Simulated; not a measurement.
# PbAu2S6, PBE: a self-consistent calculation at fixed positions

Program: an electronic-structure code (development build), plane waves with its own PAW datasets. The cell is a known structure type with other elements put in, at an estimated volume. It was generated, and needn't be a real material.

## Input

Lengths are in Å, energies in eV and positions fractional. Keys for the starting density, mixing and convergence are left out.

```yaml
crystal:
  lattice:
    - [2.978812, 5.159448, 0.0]
    - [-2.978812, 5.159448, 0.0]
    - [0.0, 0.0, 6.04426]
  atoms:
    - { symbol: Pb, position: [0.0, 0.0, 0.0] }
    - { symbol: Au, position: [0.33333, 0.33334, 0.5] }
    - { symbol: Au, position: [0.66667, 0.66666, 0.5] }
    - { symbol: S, position: [0.377, 0.623, 0.2965] }
    - { symbol: S, position: [0.0, 0.377, 0.2965] }
    - { symbol: S, position: [0.623, 0.0, 0.2965] }
    - { symbol: S, position: [0.0, 0.623, 0.7035] }
    - { symbol: S, position: [0.623, 0.377, 0.7035] }
    - { symbol: S, position: [0.377, 0.0, 0.7035] }
kpoints:
  mp_grid: { grid: [4, 4, 3], shift: [0.0, 0.0, 0.5] }
magnetization:
  spin_polarized: false
scf:
  occupations: { method: fermi_dirac, width: 0.0355 }
  lower_state_search: "off"
hamiltonian:
  pseudopotentials: { kind: paw }
  xc: pbe
basis:
  ecutwfc: 420
```

## Result

- Free energy: -43612.0869 eV per cell, -4845.7874 eV per atom (its zero depends on the PAW datasets)
- Energy extrapolated to zero smearing: -43612.0866 eV per cell
- Valence electrons: 88
- k-points at the start of the run: 9
- Spin: not polarised

Electrons near each atom are the smooth valence density's integral over a sphere (radii in Å: Pb 1.40, Au 1.40, S 1.32). The spheres may overlap, only waves up to 11 Å⁻¹ are summed, and the values aren't ionic charges.

| Atom | Electrons |
|---|---|
| Pb 1 | 11.87 |
| Au 2 | 18.80 |
| Au 3 | 18.80 |
| S 4 | 5.60 |
| S 5 | 5.60 |
| S 6 | 5.60 |
| S 7 | 5.60 |
| S 8 | 5.60 |
| S 9 | 5.60 |

Long-wave Fourier components of the smooth valence density, as its integral over the cell times exp(-iG·r), in electrons:

| h k l | d, Å | Re | Im |
|---|---|---|---|
| 0 0 1 | 6.044 | -29.9 | 0.00 |
| 1 1 0 | 5.160 | -8.72 | 0.00 |
| 0 1 0 | 5.160 | -8.72 | 0.00 |
| 1 0 0 | 5.160 | -8.72 | 0.00 |
| 1 1 1 | 3.924 | 24.0 | 0.00 |
| 1 1 -1 | 3.924 | 24.0 | 0.00 |
| 0 1 1 | 3.924 | 24.0 | 0.00 |
| 0 1 -1 | 3.924 | 24.0 | 0.00 |
| 1 0 1 | 3.924 | 24.0 | 0.00 |
| 1 0 -1 | 3.924 | 24.0 | 0.00 |
| 0 0 2 | 3.022 | 17.5 | 0.00 |
| 1 2 0 | 2.979 | 23.1 | 0.00 |
| 2 1 0 | 2.979 | 23.1 | 0.00 |
| 1 -1 0 | 2.979 | 23.1 | 0.00 |

This state isn't known to be the ground state.
